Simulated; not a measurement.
# Ag2Se4In2, PBE: a self-consistent calculation at fixed positions

Program: an electronic-structure code (development build), plane waves with its own PAW datasets. The cell is strained, with displaced atoms. It was generated, and needn't be a real material. It carries a charge of -1 e.

## Input

Lengths are in Å, energies in eV and positions fractional. Keys for the starting density, mixing and convergence are left out.

```yaml
crystal:
  lattice:
    - [0.062768, 6.150803, -0.014102]
    - [6.261433, 0.062768, 0.022017]
    - [3.140978, 3.120315, -5.877787]
  atoms:
    - { symbol: Ag, position: [0.002586, 0.008478, 0.996206], spin: 0.125 }
    - { symbol: Ag, position: [0.748022, 0.24154, 0.505571], spin: 0.125 }
    - { symbol: Se, position: [0.374027, 0.384166, 0.759077], spin: 0.125 }
    - { symbol: Se, position: [0.631266, 0.122616, 0.244151], spin: 0.125 }
    - { symbol: Se, position: [0.882893, 0.874833, 0.740136], spin: 0.125 }
    - { symbol: Se, position: [0.140235, 0.637777, 0.245898], spin: 0.125 }
    - { symbol: In, position: [0.50023, 0.507097, 0.986254], spin: 0.125 }
    - { symbol: In, position: [0.253332, 0.74963, 0.510129], spin: 0.125 }
kpoints:
  mp_grid: { grid: [4, 3, 3], shift: [0.5, 0.5, 0.0] }
magnetization:
  spin_polarized: true
scf:
  occupations: { method: fermi_dirac, width: 0.0631 }
hamiltonian:
  pseudopotentials: { kind: paw }
  xc: pbe
basis:
  ecutwfc: 420
total_charge: -1.0
```

## Result

- Free energy: -48247.5994 eV per cell, -6030.9499 eV per atom (its zero depends on the PAW datasets)
- Energy extrapolated to zero smearing: -48247.5763 eV per cell
- Valence electrons: 129
- k-points at the start of the run: 18
- Spin: collinear, with every site's spin moment under 0.01 μB

Electrons near each atom are the smooth valence density's integral over a sphere (radii in Å: Ag 1.40, Se 1.40, In 1.40). The spheres may overlap, only waves up to 11 Å⁻¹ are summed, and the values aren't ionic charges.

| Atom | Electrons |
|---|---|
| Ag 1 | 18.12 |
| Ag 2 | 18.07 |
| Se 3 | 15.18 |
| Se 4 | 15.11 |
| Se 5 | 15.15 |
| Se 6 | 15.09 |
| In 7 | 11.57 |
| In 8 | 11.57 |

Long-wave Fourier components of the smooth valence density, as the integral over the cell of the density times exp(-iG·r), in electrons:

| h k l | d, Å | Re | Im |
|---|---|---|---|
| 0 0 1 | 5.882 | 0.81 | 2.55 |
| 0 1 0 | 5.543 | 7.23 | -4.83 |
| 0 1 1 | 5.510 | 4.25 | 2.27 |
| 1 0 1 | 5.460 | 5.22 | -6.68 |
| 1 0 0 | 5.439 | 5.47 | 4.63 |
| 1 1 1 | 4.432 | -0.03 | -0.56 |
| 1 -1 0 | 4.343 | -0.03 | 2.92 |
| 1 1 0 | 3.543 | 48.7 | 47.2 |
| 1 1 2 | 3.537 | 43.0 | -48.3 |
| 1 -1 1 | 3.508 | 44.6 | 48.0 |
| 1 -1 -1 | 3.480 | 43.2 | -47.3 |
| 0 1 -1 | 3.334 | 3.61 | 5.67 |
| 1 0 2 | 3.313 | 7.20 | 3.64 |
| 0 1 2 | 3.312 | 7.70 | -10.1 |

This state isn't known to be the ground state.
